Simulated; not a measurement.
# Ba3Bi3Na3, PBE0: a self-consistent calculation at fixed positions

Program: an electronic-structure code (development build), plane waves with its own PAW datasets. The cell is strained, with displaced atoms. It was generated, and needn't be a real material.

## Input

Lengths are in Å, energies in eV and positions fractional. Keys for the starting density, mixing and convergence are left out.

```yaml
crystal:
  lattice:
    - [4.385993, 7.286483, -0.054043]
    - [-4.815399, 7.5344, -0.207585]
    - [0.090988, -0.089512, 5.156426]
  atoms:
    - { symbol: Ba, position: [0.418154, 0.585875, 0.00332] }
    - { symbol: Ba, position: [0.595148, 0.991447, 0.014105] }
    - { symbol: Ba, position: [0.996232, 0.423277, 0.996909] }
    - { symbol: Bi, position: [0.998061, 0.001957, 0.981135] }
    - { symbol: Na, position: [0.231381, 0.001891, 0.524443] }
    - { symbol: Na, position: [0.008912, 0.75423, 0.503456] }
    - { symbol: Na, position: [0.763106, 0.247295, 0.514704] }
    - { symbol: Bi, position: [0.673129, 0.662638, 0.486249] }
    - { symbol: Bi, position: [0.323559, 0.334385, 0.515311] }
kpoints:
  mp_grid: { grid: [2, 1, 2], shift: [0, 0, 0] }
magnetization:
  spin_polarized: false
scf:
  occupations: { method: fermi_dirac }
hamiltonian:
  pseudopotentials: { kind: paw }
  xc: pbe0
basis:
  ecutwfc: 420
```

## Result

The hybrid ran on the mesh above. Its free energy and density were then corrected to a 3×3×4 mesh, by adding the change that a PBE run showed between the two meshes.

- Free energy: -59519.4441 eV per cell, -6613.2716 eV per atom (its zero depends on the PAW datasets)
- Valence electrons: 102
- k-points at the start of the run: 4
- Spin: not polarised

Electrons near each atom are the smooth valence density's integral over a sphere (radii in Å: Ba 1.40, Bi 1.40, Na 1.40). The spheres may overlap, only waves up to 11 Å⁻¹ are summed, and the values aren't ionic charges.

| Atom | Electrons |
|---|---|
| Ba 1 | 7.32 |
| Ba 2 | 7.31 |
| Ba 3 | 7.33 |
| Bi 4 | 12.93 |
| Na 5 | 8.25 |
| Na 6 | 8.24 |
| Na 7 | 8.22 |
| Bi 8 | 12.95 |
| Bi 9 | 12.93 |

Long-wave Fourier components of the smooth valence density, as the integral over the cell of the density times exp(-iG·r), in electrons:

| h k l | d, Å | Re | Im |
|---|---|---|---|
| 0 1 0 | 8.005 | 2.25 | 0.43 |
| 1 0 0 | 7.619 | 5.59 | 0.34 |
| 1 1 0 | 7.399 | 3.19 | -0.74 |
| 0 0 1 | 5.152 | -16.0 | 3.06 |
| 1 -1 0 | 4.593 | 20.3 | -2.75 |
| 1 2 0 | 4.449 | 19.6 | -3.15 |
| 0 1 -1 | 4.428 | 7.91 | -1.34 |
| 1 1 -1 | 4.296 | 9.77 | -1.58 |
| 1 0 1 | 4.288 | 10.3 | 3.30 |
| 2 1 0 | 4.249 | 19.8 | 3.55 |
| 1 0 -1 | 4.248 | 5.33 | -1.17 |
| 0 1 1 | 4.243 | 12.3 | 2.49 |
| 1 1 1 | 4.163 | 8.69 | 2.83 |
| 0 2 0 | 4.002 | 3.74 | -0.24 |

This state isn't known to be the ground state.
